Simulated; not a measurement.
# Tl3GeS3, r2SCAN: a self-consistent calculation at fixed positions

Program: an electronic-structure code (development build), plane waves with its own PAW datasets. The cell is a known structure type with other elements put in, at an estimated volume. It was generated, and needn't be a real material.

## Input

Lengths are in Å, energies in eV and positions fractional. Keys for the starting density, mixing and convergence are left out.

```yaml
crystal:
  lattice:
    - [5.99192, 0.0, 0.0]
    - [-1.638523, 5.763532, 0.0]
    - [-1.638523, -2.169269, 5.33972]
  atoms:
    - { symbol: Tl, position: [0.9957, 0.9957, 0.6088] }
    - { symbol: Tl, position: [0.6088, 0.9957, 0.9957] }
    - { symbol: Tl, position: [0.9957, 0.6088, 0.9957] }
    - { symbol: Ge, position: [0.4458, 0.4458, 0.4458] }
    - { symbol: S, position: [0.431, 0.431, 0.067] }
    - { symbol: S, position: [0.067, 0.431, 0.431] }
    - { symbol: S, position: [0.431, 0.067, 0.431] }
kpoints:
  mp_grid: { grid: [4, 4, 4], shift: [0.0, 0.0, 0.0] }
magnetization:
  spin_polarized: false
scf:
  occupations: { method: fermi_dirac, width: 0.0154 }
  lower_state_search: "off"
hamiltonian:
  pseudopotentials: { kind: paw }
  xc: r2scan
basis:
  ecutwfc: 500
```

## Result

- Free energy: -41398.3927 eV per cell, -5914.0561 eV per atom (its zero depends on the PAW datasets)
- Energy extrapolated to zero smearing: -41398.3899 eV per cell
- Valence electrons: 71
- k-points at the start of the run: 13
- Spin: not polarised

Electrons near each atom are the smooth valence density's integral over a sphere (radii in Å: Tl 1.40, Ge 1.40, S 1.32). The spheres may overlap, only waves up to 11 Å⁻¹ are summed, and the values aren't ionic charges.

| Atom | Electrons |
|---|---|
| Tl 1 | 11.17 |
| Tl 2 | 11.17 |
| Tl 3 | 11.17 |
| Ge 4 | 13.17 |
| S 5 | 5.31 |
| S 6 | 5.31 |
| S 7 | 5.31 |

Long-wave Fourier components of the smooth valence density, as its integral over the cell times exp(-iG·r), in electrons:

| h k l | d, Å | Re | Im |
|---|---|---|---|
| 0 0 1 | 5.340 | -3.02 | -2.79 |
| 0 1 0 | 5.340 | -3.02 | -2.79 |
| 1 0 0 | 5.340 | -3.02 | -2.79 |
| 0 1 -1 | 4.781 | 5.29 | 0.00 |
| 1 0 -1 | 4.781 | 5.29 | 0.00 |
| 1 -1 0 | 4.781 | 5.29 | 0.00 |
| 1 1 -1 | 3.562 | -21.2 | 1.78 |
| 1 -1 1 | 3.562 | -21.2 | 1.78 |
| 1 -1 -1 | 3.562 | -21.2 | -1.78 |
| 1 0 1 | 3.218 | -0.77 | 17.9 |
| 0 1 1 | 3.218 | -0.77 | 17.9 |
| 1 1 0 | 3.218 | -0.77 | 17.9 |
| 0 1 -2 | 2.857 | -8.14 | 10.2 |
| 1 0 -2 | 2.857 | -8.14 | 10.2 |

This state isn't known to be the ground state.
